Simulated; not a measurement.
# O2Bi2F2Ca2, r2SCAN: a self-consistent calculation at fixed positions

Program: an electronic-structure code (development build), plane waves with its own PAW datasets. The cell is strained, with displaced atoms. It was generated, and needn't be a real material.

## Input

Lengths are in Å, energies in eV and positions fractional. Keys for the starting density, mixing and convergence are left out.

```yaml
crystal:
  lattice:
    - [2.711978, 2.712291, 0.004132]
    - [2.717154, -2.717466, -0.002157]
    - [-0.005006, -0.015945, -13.817222]
  atoms:
    - { symbol: O, position: [0.245986, 0.254728, 0.003813] }
    - { symbol: O, position: [0.7498, 0.740691, 0.997725] }
    - { symbol: Bi, position: [0.237833, 0.747341, 0.903961] }
    - { symbol: Bi, position: [0.750202, 0.261334, 0.093076] }
    - { symbol: F, position: [0.252965, 0.256114, 0.498036] }
    - { symbol: F, position: [0.751097, 0.740918, 0.500446] }
    - { symbol: Ca, position: [0.255316, 0.753392, 0.600679] }
    - { symbol: Ca, position: [0.755279, 0.257261, 0.401702] }
kpoints:
  mp_grid: { grid: [5, 5, 2], shift: [0.0, 0.0, 0.0] }
magnetization:
  spin_polarized: false
scf:
  occupations: { method: fermi_dirac }
  lower_state_search: "off"
hamiltonian:
  pseudopotentials: { kind: paw }
  xc: r2scan
basis:
  ecutwfc: 500
```

## Result

- Free energy: -31225.1277 eV per cell, -3903.1410 eV per atom (its zero depends on the PAW datasets)
- Energy extrapolated to zero smearing: -31225.1017 eV per cell
- Valence electrons: 76
- k-points at the start of the run: 26
- Spin: not polarised

Electrons near each atom are the smooth valence density's integral over a sphere (radii in Å: O 0.95, Bi 1.40, F 0.96, Ca 1.40). The spheres may overlap, only waves up to 11 Å⁻¹ are summed, and the values aren't ionic charges.

| Atom | Electrons |
|---|---|
| O 1 | 5.67 |
| O 2 | 5.67 |
| Bi 3 | 12.63 |
| Bi 4 | 12.66 |
| F 5 | 6.76 |
| F 6 | 6.76 |
| Ca 7 | 8.34 |
| Ca 8 | 8.37 |

Long-wave Fourier components of the smooth valence density, as its integral over the cell times exp(-iG·r), in electrons:

| h k l | d, Å | Re | Im |
|---|---|---|---|
| 0 0 1 | 13.817 | 6.40 | 0.21 |
| 0 0 2 | 6.909 | 39.6 | 0.14 |
| 0 0 3 | 4.606 | -2.42 | -0.56 |
| 0 1 0 | 3.843 | -2.05 | 0.01 |
| 1 0 0 | 3.836 | 0.80 | 0.04 |
| 0 1 1 | 3.703 | -18.6 | 0.51 |
| 0 1 -1 | 3.701 | 17.8 | -0.56 |
| 1 0 -1 | 3.698 | -16.9 | -0.09 |
| 1 0 1 | 3.694 | 18.5 | 0.21 |
| 0 0 4 | 3.454 | -1.15 | -0.15 |
| 0 1 2 | 3.360 | -6.23 | -0.43 |
| 0 1 -2 | 3.357 | 3.62 | -0.50 |
| 1 0 -2 | 3.357 | -4.32 | -0.50 |
| 1 0 2 | 3.350 | 4.86 | 1.46 |

This state isn't known to be the ground state.
